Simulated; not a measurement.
# H4Al4Sr2HfCo2Sn, PBE: a self-consistent calculation at fixed positions

Program: an electronic-structure code (development build), plane waves with its own PAW datasets. The cell is a stack of two films. It was generated, and needn't be a real material.

## Input

Lengths are in Å, energies in eV and positions fractional. Keys for the starting density, mixing and convergence are left out.

```yaml
crystal:
  lattice:
    - [4.395602, 0.009613, -0.001903]
    - [2.206124, 3.809255, -0.004227]
    - [-0.005889, -0.011705, 13.600186]
  atoms:
    - { symbol: H, position: [0.202703, 0.23684, 0.132456] }
    - { symbol: H, position: [0.215726, 0.192595, 0.489107] }
    - { symbol: H, position: [0.52374, 0.573676, 0.058768] }
    - { symbol: H, position: [0.56888, 0.542854, 0.42098] }
    - { symbol: Al, position: [0.215771, 0.232581, 0.259891] }
    - { symbol: Al, position: [0.206981, 0.21714, 0.606202] }
    - { symbol: Al, position: [0.58164, 0.53366, 0.292453] }
    - { symbol: Al, position: [0.547694, 0.567219, 0.639836] }
    - { symbol: Sr, position: [0.867374, 0.892822, 0.096141] }
    - { symbol: Sr, position: [0.896615, 0.905727, 0.453268] }
    - { symbol: Hf, position: [0.659008, 0.936894, 0.808197] }
    - { symbol: Co, position: [0.016943, 0.23516, 0.874187] }
    - { symbol: Co, position: [0.345108, 0.581404, 0.742786] }
    - { symbol: Sn, position: [0.330412, 0.574434, 0.939083] }
kpoints:
  mp_grid: { grid: [5, 5, 2], shift: [0.5, 0.5, 0.5] }
magnetization:
  spin_polarized: false
scf:
  occupations: { method: fermi_dirac }
  lower_state_search: "off"
hamiltonian:
  pseudopotentials: { kind: paw }
  xc: pbe
basis:
  ecutwfc: 420
```

## Result

- Free energy: -41296.8093 eV per cell, -2949.7721 eV per atom (its zero depends on the PAW datasets)
- Energy extrapolated to zero smearing: -41296.7220 eV per cell
- Valence electrons: 110
- k-points at the start of the run: 25
- Spin: not polarised

Electrons near each atom are the smooth valence density's integral over a sphere (radii in Å: H 0.66, Al 1.40, Sr 1.40, Hf 1.40, Co 1.39, Sn 1.40). The spheres may overlap, only waves up to 11 Å⁻¹ are summed, and the values aren't ionic charges.

| Atom | Electrons |
|---|---|
| H 1 | 0.67 |
| H 2 | 0.71 |
| H 3 | 0.66 |
| H 4 | 0.66 |
| Al 5 | 2.26 |
| Al 6 | 2.34 |
| Al 7 | 2.25 |
| Al 8 | 4.73 |
| Sr 9 | 8.11 |
| Sr 10 | 8.08 |
| Hf 11 | 24.01 |
| Co 12 | 16.69 |
| Co 13 | 17.25 |
| Sn 14 | 12.52 |

Long-wave Fourier components of the smooth valence density, as its integral over the cell times exp(-iG·r), in electrons:

| h k l | d, Å | Re | Im |
|---|---|---|---|
| 0 0 1 | 13.600 | 26.2 | 46.0 |
| 0 0 2 | 6.800 | -17.0 | 32.2 |
| 0 0 3 | 4.533 | -26.8 | -13.7 |
| 1 1 0 | 3.813 | 5.97 | 16.3 |
| 0 1 0 | 3.804 | 5.21 | 9.38 |
| 1 0 0 | 3.799 | -3.36 | 0.58 |
| 1 1 -1 | 3.673 | 4.30 | -0.17 |
| 1 1 1 | 3.670 | -4.97 | -0.38 |
| 0 1 -1 | 3.665 | 3.25 | -1.94 |
| 0 1 1 | 3.662 | -3.93 | -3.28 |
| 1 0 1 | 3.659 | 4.50 | -14.3 |
| 1 0 -1 | 3.659 | -1.78 | 10.9 |
| 0 0 4 | 3.400 | -0.16 | -6.67 |
| 1 1 -2 | 3.328 | 1.53 | 0.47 |

This state isn't known to be the ground state.
